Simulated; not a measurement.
# Ag2O4Al2, PBE: a self-consistent calculation at fixed positions

Program: an electronic-structure code (development build), plane waves with its own PAW datasets. The cell is strained, with displaced atoms. It was generated, and needn't be a real material.

## Input

Lengths are in Å, energies in eV and positions fractional. Keys for the starting density, mixing and convergence are left out.

```yaml
crystal:
  lattice:
    - [2.861356, -0.006377, -0.00147]
    - [-1.4362, 2.49108, -0.01292]
    - [-0.006204, -0.066527, 12.146243]
  atoms:
    - { symbol: Ag, position: [0.323887, 0.63344, 0.246859] }
    - { symbol: Ag, position: [0.632045, 0.323832, 0.762921] }
    - { symbol: O, position: [0.400933, 0.705927, 0.075129] }
    - { symbol: O, position: [0.695333, 0.316715, 0.576226] }
    - { symbol: O, position: [0.242774, 0.608165, 0.430376] }
    - { symbol: O, position: [0.603354, 0.315102, 0.930232] }
    - { symbol: Al, position: [0.047463, 0.957609, 0.001806] }
    - { symbol: Al, position: [0.028295, 0.00746, 0.504103] }
kpoints:
  mp_grid: { grid: [7, 7, 2], shift: [0.5, 0.5, 0.5] }
magnetization:
  spin_polarized: false
scf:
  occupations: { method: cold, width: 0.0855 }
  lower_state_search: "off"
hamiltonian:
  pseudopotentials: { kind: paw }
  xc: pbe
basis:
  ecutwfc: 420
```

## Result

- Free energy: -18529.8187 eV per cell, -2316.2273 eV per atom (its zero depends on the PAW datasets)
- Energy extrapolated to zero smearing: -18529.8187 eV per cell
- Valence electrons: 68
- k-points at the start of the run: 49
- Spin: not polarised

Electrons near each atom are the smooth valence density's integral over a sphere (radii in Å: Ag 1.40, O 0.95, Al 1.40). The spheres may overlap, only waves up to 11 Å⁻¹ are summed, and the values aren't ionic charges.

| Atom | Electrons |
|---|---|
| Ag 1 | 18.12 |
| Ag 2 | 18.17 |
| O 3 | 5.89 |
| O 4 | 5.84 |
| O 5 | 5.86 |
| O 6 | 5.94 |
| Al 7 | 4.80 |
| Al 8 | 4.46 |

Long-wave Fourier components of the smooth valence density, as the integral over the cell of the density times exp(-iG·r), in electrons:

| h k l | d, Å | Re | Im |
|---|---|---|---|
| 0 0 1 | 12.146 | 1.85 | 0.02 |
| 0 0 2 | 6.073 | -16.0 | 1.41 |
| 0 0 3 | 4.049 | -4.39 | 0.47 |
| 0 0 4 | 3.036 | 21.3 | -2.79 |
| 0 1 0 | 2.488 | -19.0 | -2.54 |
| 1 -1 0 | 2.485 | -15.2 | -0.06 |
| 1 0 0 | 2.476 | -19.2 | -1.92 |
| 0 1 -1 | 2.442 | -21.8 | -2.25 |
| 1 -1 1 | 2.437 | 27.7 | -0.99 |
| 1 -1 -1 | 2.433 | -22.8 | -1.22 |
| 0 1 1 | 2.432 | 24.3 | 3.19 |
| 0 0 5 | 2.429 | 5.39 | -0.91 |
| 1 0 -1 | 2.429 | 17.1 | 3.73 |
| 1 0 1 | 2.423 | -27.6 | -2.12 |

This state isn't known to be the ground state.
